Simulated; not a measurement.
# Cd12Se12, a composed functional: a self-consistent calculation at fixed positions

Program: an electronic-structure code (development build), plane waves with its own PAW datasets. The cell is a slab in vacuum. It was generated, and needn't be a real material.

## Input

Lengths are in Å, energies in eV and positions fractional. Keys for the starting density, mixing and convergence are left out.

```yaml
crystal:
  lattice:
    - [4.434099, 0.0, 0.0]
    - [-0.010357, -7.237715, 0.0]
    - [0.0, 0.0, 37.61649133]
  atoms:
    - { symbol: Cd, position: [0.998254, 0.002991, 0.26003218] }
    - { symbol: Cd, position: [0.484109, 0.987314, 0.36365653] }
    - { symbol: Cd, position: [0.998582, 0.996206, 0.46175446] }
    - { symbol: Cd, position: [0.492151, 0.013492, 0.56827803] }
    - { symbol: Cd, position: [0.975708, 0.003526, 0.66966436] }
    - { symbol: Cd, position: [0.483916, 0.993416, 0.77403528] }
    - { symbol: Cd, position: [0.513071, 0.490072, 0.22802698] }
    - { symbol: Cd, position: [0.998367, 0.501676, 0.33222214] }
    - { symbol: Cd, position: [0.514011, 0.495923, 0.43316572] }
    - { symbol: Cd, position: [0.987994, 0.493244, 0.53489688] }
    - { symbol: Cd, position: [0.497182, 0.493479, 0.63619449] }
    - { symbol: Cd, position: [0.947593, 0.49935, 0.74533606] }
    - { symbol: Se, position: [0.967683, 0.372931, 0.26384116] }
    - { symbol: Se, position: [0.493086, 0.378586, 0.36540242] }
    - { symbol: Se, position: [0.005274, 0.375959, 0.46524289] }
    - { symbol: Se, position: [0.469257, 0.355132, 0.56736742] }
    - { symbol: Se, position: [0.977979, 0.395898, 0.67280964] }
    - { symbol: Se, position: [0.495943, 0.385149, 0.77157463] }
    - { symbol: Se, position: [0.526889, 0.879814, 0.22596472] }
    - { symbol: Se, position: [0.992464, 0.869176, 0.3279001] }
    - { symbol: Se, position: [0.478952, 0.875312, 0.43246519] }
    - { symbol: Se, position: [0.002322, 0.871341, 0.53618328] }
    - { symbol: Se, position: [0.496055, 0.866488, 0.63660711] }
    - { symbol: Se, position: [0.992552, 0.865098, 0.73695395] }
kpoints:
  mp_grid: { grid: [4, 3, 1], shift: [0.5, 0.5, 0.0] }
magnetization:
  spin_polarized: false
scf:
  occupations: { method: fermi_dirac }
  lower_state_search: "off"
hamiltonian:
  pseudopotentials: { kind: paw }
  xc: { exchange: slater, correlation: lyp }
efield:
  axis: 3
  dipole_correction: true
  amplitude: -0.155
basis:
  ecutwfc: 420
```

## Result

- Free energy: -160865.8343 eV per cell, -6702.7431 eV per atom (its zero depends on the PAW datasets)
- Energy extrapolated to zero smearing: -160865.8265 eV per cell
- Valence electrons: 432
- k-points at the start of the run: 6
- Spin: not polarised

Electrons near each atom are the smooth valence density's integral over a sphere (radii in Å: Cd 1.40, Se 1.40). The spheres may overlap, only waves up to 11 Å⁻¹ are summed, and the values aren't ionic charges.

| Atom | Electrons |
|---|---|
| Cd 1 | 18.68 |
| Cd 2 | 18.63 |
| Cd 3 | 18.67 |
| Cd 4 | 18.73 |
| Cd 5 | 18.62 |
| Cd 6 | 18.53 |
| Cd 7 | 18.57 |
| Cd 8 | 18.67 |
| Cd 9 | 18.69 |
| Cd 10 | 18.63 |
| Cd 11 | 18.65 |
| Cd 12 | 18.79 |
| Se 13 | 14.93 |
| Se 14 | 14.93 |
| Se 15 | 14.95 |
| Se 16 | 15.00 |
| Se 17 | 14.90 |
| Se 18 | 14.98 |
| Se 19 | 14.84 |
| Se 20 | 14.93 |
| Se 21 | 14.98 |
| Se 22 | 14.90 |
| Se 23 | 14.93 |
| Se 24 | 14.90 |

Long-wave Fourier components of the smooth valence density, as its integral over the cell times exp(-iG·r), in electrons:

| h k l | d, Å | Re | Im |
|---|---|---|---|
| 0 0 1 | 37.617 | -211 | 0.24 |
| 0 0 2 | 18.808 | -75.9 | 2.14 |
| 0 0 3 | 12.539 | 37.4 | -2.14 |
| 0 0 4 | 9.404 | 62.8 | -0.99 |
| 0 0 5 | 7.523 | 18.6 | 0.37 |
| 0 1 0 | 7.238 | -2.31 | -0.10 |
| 0 1 1 | 7.107 | 5.78 | 2.99 |
| 0 1 -1 | 7.107 | -4.44 | 0.11 |
| 0 1 2 | 6.755 | 3.50 | -2.41 |
| 0 1 -2 | 6.755 | -0.38 | -4.71 |
| 0 0 6 | 6.269 | -51.8 | 2.85 |
| 0 1 3 | 6.268 | 1.48 | 5.65 |
| 0 1 -3 | 6.268 | -2.16 | 1.65 |
| 0 1 4 | 5.736 | -12.6 | -6.31 |

This state isn't known to be the ground state.
